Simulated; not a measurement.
# I2As2Sn2, a composed functional: a self-consistent calculation at fixed positions

Program: an electronic-structure code (development build), plane waves with its own PAW datasets. The cell is a known structure type with other elements put in, at an estimated volume. It was generated, and needn't be a real material.

## Input

Lengths are in Å, energies in eV and positions fractional. Keys for the starting density, mixing and convergence are left out.

```yaml
crystal:
  lattice:
    - [4.247181, 0.0, 0.0]
    - [-2.123591, 3.678171, 0.0]
    - [0.0, 0.0, 13.29573]
  atoms:
    - { symbol: I, position: [0.3333, 0.6667, 0.0] }
    - { symbol: I, position: [0.6666, 0.3333, 0.5] }
    - { symbol: As, position: [0.3333, 0.6667, 0.6709] }
    - { symbol: As, position: [0.6666, 0.3333, 0.1709] }
    - { symbol: Sn, position: [0.0, 0.0, 0.2742] }
    - { symbol: Sn, position: [0.0, 0.0, 0.7742] }
kpoints:
  mp_grid: { grid: [5, 5, 2], shift: [0.0, 0.0, 0.0] }
magnetization:
  spin_polarized: false
scf:
  occupations: { method: fermi_dirac, width: 0.0496 }
  lower_state_search: "off"
hamiltonian:
  pseudopotentials: { kind: paw }
  xc: { exchange: b88, correlation: lyp }
basis:
  ecutwfc: 420
```

## Result

- Free energy: -36875.4930 eV per cell, -6145.9155 eV per atom (its zero depends on the PAW datasets)
- Energy extrapolated to zero smearing: -36875.4766 eV per cell
- Valence electrons: 92
- k-points at the start of the run: 18
- Spin: not polarised

Electrons near each atom are the smooth valence density's integral over a sphere (radii in Å: I 1.40, As 1.40, Sn 1.40). The spheres may overlap, only waves up to 11 Å⁻¹ are summed, and the values aren't ionic charges.

| Atom | Electrons |
|---|---|
| I 1 | 15.00 |
| I 2 | 15.00 |
| As 3 | 13.82 |
| As 4 | 13.82 |
| Sn 5 | 12.08 |
| Sn 6 | 12.08 |

Long-wave Fourier components of the smooth valence density, as its integral over the cell times exp(-iG·r), in electrons:

| h k l | d, Å | Re | Im |
|---|---|---|---|
| 0 0 2 | 6.648 | -7.86 | -15.5 |
| 0 1 0 | 3.678 | -4.20 | 0.00 |
| 1 0 0 | 3.678 | -4.21 | -0.01 |
| 1 -1 0 | 3.678 | -4.21 | -0.01 |
| 0 1 1 | 3.545 | -16.9 | 10.8 |
| 0 1 -1 | 3.545 | 16.9 | 10.8 |
| 1 0 1 | 3.545 | 16.9 | -10.8 |
| 1 0 -1 | 3.545 | -16.9 | -10.8 |
| 1 -1 1 | 3.545 | -16.9 | 10.8 |
| 1 -1 -1 | 3.545 | 16.9 | 10.8 |
| 0 0 4 | 3.324 | 28.1 | 9.67 |
| 0 1 2 | 3.218 | -21.3 | 13.9 |
| 0 1 -2 | 3.218 | -21.3 | -13.9 |
| 1 0 2 | 3.218 | -21.4 | 13.9 |

This state isn't known to be the ground state.
